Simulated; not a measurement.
# Na2Cl, LC-ωPBE: a self-consistent calculation at fixed positions

Program: an electronic-structure code (development build), plane waves with its own PAW datasets. The cell is a crystal's, with a point defect. It was generated, and needn't be a real material.

## Input

Lengths are in Å, energies in eV and positions fractional. Keys for the starting density, mixing and convergence are left out.

```yaml
crystal:
  lattice:
    - [-2.620882, -0.002393, 2.56665]
    - [2.587506, -0.125765, 2.533274]
    - [-0.123372, 5.355424, -0.128157]
  atoms:
    - { symbol: Na, position: [0.960038, 0.020929, 0.990065] }
    - { symbol: Na, position: [0.504914, 0.483434, 0.495691] }
    - { symbol: Cl, position: [0.00704, 0.022401, 0.496813] }
kpoints:
  mp_grid: { grid: [3, 3, 2], shift: [0, 0, 0] }
magnetization:
  spin_polarized: false
scf:
  occupations: { method: fermi_dirac, width: 0.0196 }
hamiltonian:
  pseudopotentials: { kind: paw }
  xc: lc_wpbe
basis:
  ecutwfc: 420
```

## Result

The hybrid ran on the mesh above. Its free energy and density were then corrected to a 5×5×4 mesh, by adding the change that a PBE run showed between the two meshes.

- Free energy: -4059.2385 eV per cell, -1353.0795 eV per atom (its zero depends on the PAW datasets)
- Valence electrons: 25
- k-points at the start of the run: 10
- Spin: not polarised

Electrons near each atom are the smooth valence density's integral over a sphere (radii in Å: Na 1.40, Cl 1.28). The spheres may overlap, only waves up to 11 Å⁻¹ are summed, and the values aren't ionic charges.

| Atom | Electrons |
|---|---|
| Na 1 | 8.28 |
| Na 2 | 8.42 |
| Cl 3 | 6.34 |

Long-wave Fourier components of the smooth valence density, as its integral over the cell times exp(-iG·r), in electrons:

| h k l | d, Å | Re | Im |
|---|---|---|---|
| 0 0 1 | 5.346 | -5.65 | 0.17 |
| 1 0 0 | 3.667 | 4.23 | 1.78 |
| 0 1 0 | 3.614 | 4.35 | -2.30 |
| 0 1 -1 | 3.093 | 9.57 | -0.16 |
| 1 0 -1 | 3.028 | 9.54 | 1.08 |
| 1 0 1 | 3.021 | 9.34 | 2.11 |
| 0 1 1 | 2.904 | 9.65 | 0.84 |
| 0 0 2 | 2.673 | 15.6 | 1.25 |
| 1 -1 0 | 2.602 | 14.8 | 1.78 |
| 1 1 0 | 2.547 | 15.0 | 0.69 |
| 1 -1 1 | 2.384 | -2.85 | 2.94 |
| 1 1 -1 | 2.345 | -2.17 | 0.52 |
| 1 -1 -1 | 2.297 | -2.33 | 2.61 |
| 1 1 1 | 2.257 | -2.05 | 0.81 |

This state isn't known to be the ground state.
